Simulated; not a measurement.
# CrS2Li, B3LYP5: a self-consistent calculation at fixed positions

Program: an electronic-structure code (development build), plane waves with its own PAW datasets. The cell is strained, with displaced atoms. It was generated, and needn't be a real material.

## Input

Lengths are in Å, energies in eV and positions fractional. Keys for the starting density, mixing and convergence are left out.

```yaml
crystal:
  lattice:
    - [1.830397, 3.042966, -0.083242]
    - [-1.746444, 2.994495, -0.068396]
    - [-0.025862, -0.152501, 6.331297]
  atoms:
    - { symbol: Cr, position: [0.977189, 0.991696, 0.005944], spin: 3.0 }
    - { symbol: S, position: [0.280477, 0.343589, 0.224391] }
    - { symbol: S, position: [0.543158, 0.654959, 0.742788] }
    - { symbol: Li, position: [0.011679, 0.959985, 0.463976] }
kpoints:
  mp_grid: { grid: [4, 4, 2], shift: [0, 0, 0] }
magnetization:
  spin_polarized: true
scf:
  occupations: { method: methfessel_paxton, width: 0.0179 }
hamiltonian:
  pseudopotentials: { kind: paw }
  xc: b3lyp5
basis:
  ecutwfc: 420
```

## Result

The hybrid ran on the mesh above. Its free energy and density were then corrected to a 6×6×3 mesh, by adding the change that a BLYP run showed between the two meshes.

- Free energy: -5400.2700 eV per cell, -1350.0675 eV per atom (its zero depends on the PAW datasets)
- Valence electrons: 29
- k-points at the start of the run: 20
- Spin: collinear
- Total spin moment of the cell: about 3.0 μB

Electrons near each atom are the smooth valence density's integral over a sphere (radii in Å: Cr 1.40, S 1.32, Li 1.40). The spheres may overlap, only waves up to 11 Å⁻¹ are summed, and the values aren't ionic charges. The spin moments are the program's own, from other spheres that don't overlap.

| Atom | Electrons | Spin moment, μB |
|---|---|---|
| Cr 1 | 13.05 | 2.85 |
| S 2 | 5.48 | -0.06 |
| S 3 | 5.33 | -0.10 |
| Li 4 | 2.79 | 0.00 |

Long-wave Fourier components of the smooth valence density, as the integral over the cell of the density times exp(-iG·r), in electrons:

| h k l | d, Å | Re | Im |
|---|---|---|---|
| 0 0 1 | 6.325 | 10.6 | -0.92 |
| 0 0 2 | 3.163 | 5.55 | -1.09 |
| 1 0 0 | 3.113 | 8.01 | -0.88 |
| 0 1 0 | 3.040 | 8.11 | 0.93 |
| 1 1 0 | 3.015 | 9.92 | 1.50 |
| 1 0 -1 | 2.829 | 10.1 | 3.63 |
| 1 1 -1 | 2.775 | 2.75 | 0.10 |
| 0 1 -1 | 2.760 | 10.6 | 0.37 |
| 1 0 1 | 2.759 | 4.21 | -1.54 |
| 0 1 1 | 2.720 | 3.36 | -1.08 |
| 1 1 1 | 2.671 | 10.1 | 3.14 |
| 1 0 -2 | 2.255 | 10.5 | 1.48 |
| 1 1 -2 | 2.238 | 8.94 | 1.60 |
| 0 1 -2 | 2.212 | 10.4 | 0.35 |

This state isn't known to be the ground state. The atoms' spin moments are those before the correction to the finer mesh. A hybrid can settle in a wrong state on a partly filled d or f shell, so these values are doubtful.
